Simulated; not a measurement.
# Ti6Ge6Dy6, PBE: a self-consistent calculation at fixed positions

Program: an electronic-structure code (development build), plane waves with its own PAW datasets. The cell is a slab in vacuum. It was generated, and needn't be a real material.

## Input

Lengths are in Å, energies in eV and positions fractional. Keys for the starting density, mixing and convergence are left out.

```yaml
crystal:
  lattice:
    - [7.319275, 0.0, 0.0]
    - [0.112188, -4.010939, 0.0]
    - [0.0, 0.0, 24.159668]
  atoms:
    - { symbol: Ti, position: [0.018969, 0.211053, 0.117903] }
    - { symbol: Ti, position: [0.022628, 0.219468, 0.297697] }
    - { symbol: Ti, position: [0.054004, 0.30776, 0.468547] }
    - { symbol: Ti, position: [0.015339, 0.71266, 0.033301] }
    - { symbol: Ti, position: [0.010371, 0.712564, 0.222557] }
    - { symbol: Ti, position: [0.039811, 0.722537, 0.391441] }
    - { symbol: Ge, position: [0.279531, 0.271078, 0.032905] }
    - { symbol: Ge, position: [0.273954, 0.296594, 0.207394] }
    - { symbol: Ge, position: [0.29403, 0.155406, 0.377201] }
    - { symbol: Ge, position: [0.731916, 0.745129, 0.130428] }
    - { symbol: Ge, position: [0.752381, 0.769877, 0.296942] }
    - { symbol: Ge, position: [0.756691, 0.725427, 0.467705] }
    - { symbol: Dy, position: [0.64591, 0.282546, 0.047004] }
    - { symbol: Dy, position: [0.674687, 0.248494, 0.219079] }
    - { symbol: Dy, position: [0.70554, 0.240309, 0.375499] }
    - { symbol: Dy, position: [0.378825, 0.77853, 0.124028] }
    - { symbol: Dy, position: [0.389361, 0.760845, 0.283117] }
    - { symbol: Dy, position: [0.378006, 0.711633, 0.453084] }
kpoints:
  mp_grid: { grid: [3, 5, 1], shift: [0.0, 0.0, 0.0] }
magnetization:
  spin_polarized: false
scf:
  occupations: { method: fermi_dirac }
  lower_state_search: "off"
hamiltonian:
  pseudopotentials: { kind: paw }
  xc: pbe
basis:
  ecutwfc: 420
```

## Result

- Free energy: -104380.6459 eV per cell, -5798.9248 eV per atom (its zero depends on the PAW datasets)
- Energy extrapolated to zero smearing: -104378.3013 eV per cell
- Valence electrons: 276
- k-points at the start of the run: 8
- Spin: not polarised

Electrons near each atom are the smooth valence density's integral over a sphere (radii in Å: Ti 1.40, Ge 1.40, Dy 1.40). The spheres may overlap, only waves up to 11 Å⁻¹ are summed, and the values aren't ionic charges.

| Atom | Electrons |
|---|---|
| Ti 1 | 10.69 |
| Ti 2 | 10.91 |
| Ti 3 | 10.78 |
| Ti 4 | 10.66 |
| Ti 5 | 10.94 |
| Ti 6 | 10.98 |
| Ge 7 | 12.98 |
| Ge 8 | 13.21 |
| Ge 9 | 13.22 |
| Ge 10 | 13.15 |
| Ge 11 | 13.36 |
| Ge 12 | 12.90 |
| Dy 13 | 17.98 |
| Dy 14 | 18.04 |
| Dy 15 | 18.03 |
| Dy 16 | 18.03 |
| Dy 17 | 18.05 |
| Dy 18 | 18.08 |

Long-wave Fourier components of the smooth valence density, as the integral over the cell of the density times exp(-iG·r), in electrons:

| h k l | d, Å | Re | Im |
|---|---|---|---|
| 0 0 1 | 24.160 | -3.04 | -174 |
| 0 0 2 | 12.080 | 2.41 | 3.20 |
| 0 0 3 | 8.053 | 1.37 | -55.3 |
| 1 0 0 | 7.316 | -9.21 | 1.16 |
| 1 0 1 | 7.002 | -1.91 | 7.13 |
| 1 0 -1 | 7.002 | -9.09 | -8.89 |
| 1 0 2 | 6.258 | 3.53 | -0.38 |
| 1 0 -2 | 6.258 | 2.95 | -12.5 |
| 0 0 4 | 6.040 | 11.6 | -0.27 |
| 1 0 3 | 5.415 | -1.24 | 5.01 |
| 1 0 -3 | 5.415 | 6.39 | -0.65 |
| 0 0 5 | 4.832 | -0.82 | -50.1 |
| 1 0 4 | 4.658 | 11.5 | -1.08 |
| 1 0 -4 | 4.658 | -6.13 | -3.23 |

This state isn't known to be the ground state. Spin polarisation was switched off, and a magnetic state may lie much lower.
